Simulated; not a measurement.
# Ga4Ti2Er, PBE: a self-consistent calculation at fixed positions

Program: an electronic-structure code (development build), plane waves with its own PAW datasets. The cell is disordered. It was generated, and needn't be a real material.

## Input

Lengths are in Å, energies in eV and positions fractional. Keys for the starting density, mixing and convergence are left out.

```yaml
crystal:
  lattice:
    - [5.438214, -1.508698, -0.462305]
    - [-0.175926, 4.713471, 0.177044]
    - [-0.098839, 0.635438, 5.576655]
  atoms:
    - { symbol: Ga, position: [0.623375, 0.734186, 0.364099] }
    - { symbol: Ga, position: [0.202205, 0.785188, 0.151344] }
    - { symbol: Ga, position: [0.328842, 0.331067, 0.149834] }
    - { symbol: Ga, position: [0.945545, 0.935245, 0.793968] }
    - { symbol: Ti, position: [0.827661, 0.273024, 0.117429] }
    - { symbol: Ti, position: [0.58289, 0.195898, 0.627106] }
    - { symbol: Er, position: [0.206806, 0.555109, 0.657083] }
kpoints:
  mp_grid: { grid: [4, 4, 3], shift: [0.0, 0.0, 0.5] }
magnetization:
  spin_polarized: false
scf:
  occupations: { method: fermi_dirac }
  lower_state_search: "off"
hamiltonian:
  pseudopotentials: { kind: paw }
  xc: pbe
basis:
  ecutwfc: 420
```

## Result

- Free energy: -32217.0052 eV per cell, -4602.4293 eV per atom (its zero depends on the PAW datasets)
- Energy extrapolated to zero smearing: -32216.6590 eV per cell
- Valence electrons: 98
- k-points at the start of the run: 26
- Spin: not polarised

Electrons near each atom are the smooth valence density's integral over a sphere (radii in Å: Ga 1.40, Ti 1.40, Er 1.40). The spheres may overlap, only waves up to 11 Å⁻¹ are summed, and the values aren't ionic charges.

| Atom | Electrons |
|---|---|
| Ga 1 | 12.19 |
| Ga 2 | 12.27 |
| Ga 3 | 12.27 |
| Ga 4 | 12.07 |
| Ti 5 | 10.66 |
| Ti 6 | 10.69 |
| Er 7 | 20.08 |

Long-wave Fourier components of the smooth valence density, as its integral over the cell times exp(-iG·r), in electrons:

| h k l | d, Å | Re | Im |
|---|---|---|---|
| 0 0 1 | 5.528 | -1.06 | 0.11 |
| 1 0 0 | 5.372 | 1.65 | -13.4 |
| 0 1 0 | 4.464 | -9.01 | 4.19 |
| 1 -1 0 | 4.064 | -5.11 | 12.2 |
| 1 0 -1 | 4.033 | 9.97 | -15.4 |
| 1 0 1 | 3.695 | 14.0 | 8.59 |
| 0 1 1 | 3.693 | 7.28 | -6.89 |
| 1 -1 -1 | 3.585 | 6.02 | -4.28 |
| 0 1 -1 | 3.288 | 6.70 | -9.88 |
| 1 -1 1 | 3.033 | -1.46 | -11.9 |
| 1 1 0 | 3.027 | 13.5 | 25.0 |
| 0 0 2 | 2.764 | -18.9 | -29.3 |
| 1 1 1 | 2.691 | -12.8 | 0.79 |
| 2 0 0 | 2.686 | -16.8 | -8.17 |

This state isn't known to be the ground state.
